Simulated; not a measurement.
# Ho4In2Ge4, a composed functional: a self-consistent calculation at fixed positions

Program: an electronic-structure code (development build), plane waves with its own PAW datasets. The cell is strained, with displaced atoms. It was generated, and needn't be a real material.

## Input

Lengths are in Å, energies in eV and positions fractional. Keys for the starting density, mixing and convergence are left out.

```yaml
crystal:
  lattice:
    - [7.312202, 0.066915, -0.118167]
    - [0.066915, 7.539919, -0.185559]
    - [-0.067747, -0.106385, 4.148198]
  atoms:
    - { symbol: Ho, position: [0.167812, 0.678095, 0.466117] }
    - { symbol: Ho, position: [0.297078, 0.172019, 0.449915] }
    - { symbol: Ho, position: [0.795175, 0.275603, 0.456959] }
    - { symbol: Ho, position: [0.704103, 0.848397, 0.489895] }
    - { symbol: In, position: [0.989683, 0.966427, 0.054541] }
    - { symbol: In, position: [0.487987, 0.481314, 0.974172] }
    - { symbol: Ge, position: [0.370544, 0.85672, 0.021782] }
    - { symbol: Ge, position: [0.11107, 0.38739, 0.967226] }
    - { symbol: Ge, position: [0.615936, 0.147196, 0.968602] }
    - { symbol: Ge, position: [0.857937, 0.650332, 0.041166] }
kpoints:
  mp_grid: { grid: [3, 3, 4], shift: [0.0, 0.0, 0.0] }
magnetization:
  spin_polarized: false
scf:
  occupations: { method: fermi_dirac }
  lower_state_search: "off"
hamiltonian:
  pseudopotentials: { kind: paw }
  xc:
    exchange: { pbe: { weight: 1.0, kappa: 1.225, mu: 0.2678 } }
    correlation: pbe
basis:
  ecutwfc: 420
```

## Result

- Free energy: -74137.3615 eV per cell, -7413.7361 eV per atom (its zero depends on the PAW datasets)
- Energy extrapolated to zero smearing: -74136.0550 eV per cell
- Valence electrons: 166
- k-points at the start of the run: 19
- Spin: not polarised

Electrons near each atom are the smooth valence density's integral over a sphere (radii in Å: Ho 1.40, In 1.40, Ge 1.40). The spheres may overlap, only waves up to 11 Å⁻¹ are summed, and the values aren't ionic charges.

| Atom | Electrons |
|---|---|
| Ho 1 | 19.01 |
| Ho 2 | 18.97 |
| Ho 3 | 19.11 |
| Ho 4 | 19.09 |
| In 5 | 11.65 |
| In 6 | 11.46 |
| Ge 7 | 12.94 |
| Ge 8 | 12.95 |
| Ge 9 | 13.19 |
| Ge 10 | 13.12 |

Long-wave Fourier components of the smooth valence density, as its integral over the cell times exp(-iG·r), in electrons:

| h k l | d, Å | Re | Im |
|---|---|---|---|
| 0 1 0 | 7.532 | 6.97 | 0.00 |
| 1 0 0 | 7.309 | 3.30 | 2.64 |
| 1 1 0 | 5.290 | -9.14 | 14.9 |
| 1 -1 0 | 5.202 | -13.7 | -0.58 |
| 0 0 1 | 4.143 | -0.67 | -15.5 |
| 0 2 0 | 3.766 | -28.4 | 0.77 |
| 0 1 -1 | 3.709 | -11.3 | 8.54 |
| 2 0 0 | 3.654 | -28.6 | -2.34 |
| 1 0 -1 | 3.654 | -2.82 | 4.74 |
| 0 1 1 | 3.556 | -5.59 | -1.05 |
| 1 0 1 | 3.556 | -4.92 | -7.35 |
| 1 2 0 | 3.371 | -13.2 | -7.29 |
| 1 1 -1 | 3.357 | 6.86 | -2.87 |
| 1 -2 0 | 3.325 | 8.75 | -5.04 |

This state isn't known to be the ground state.
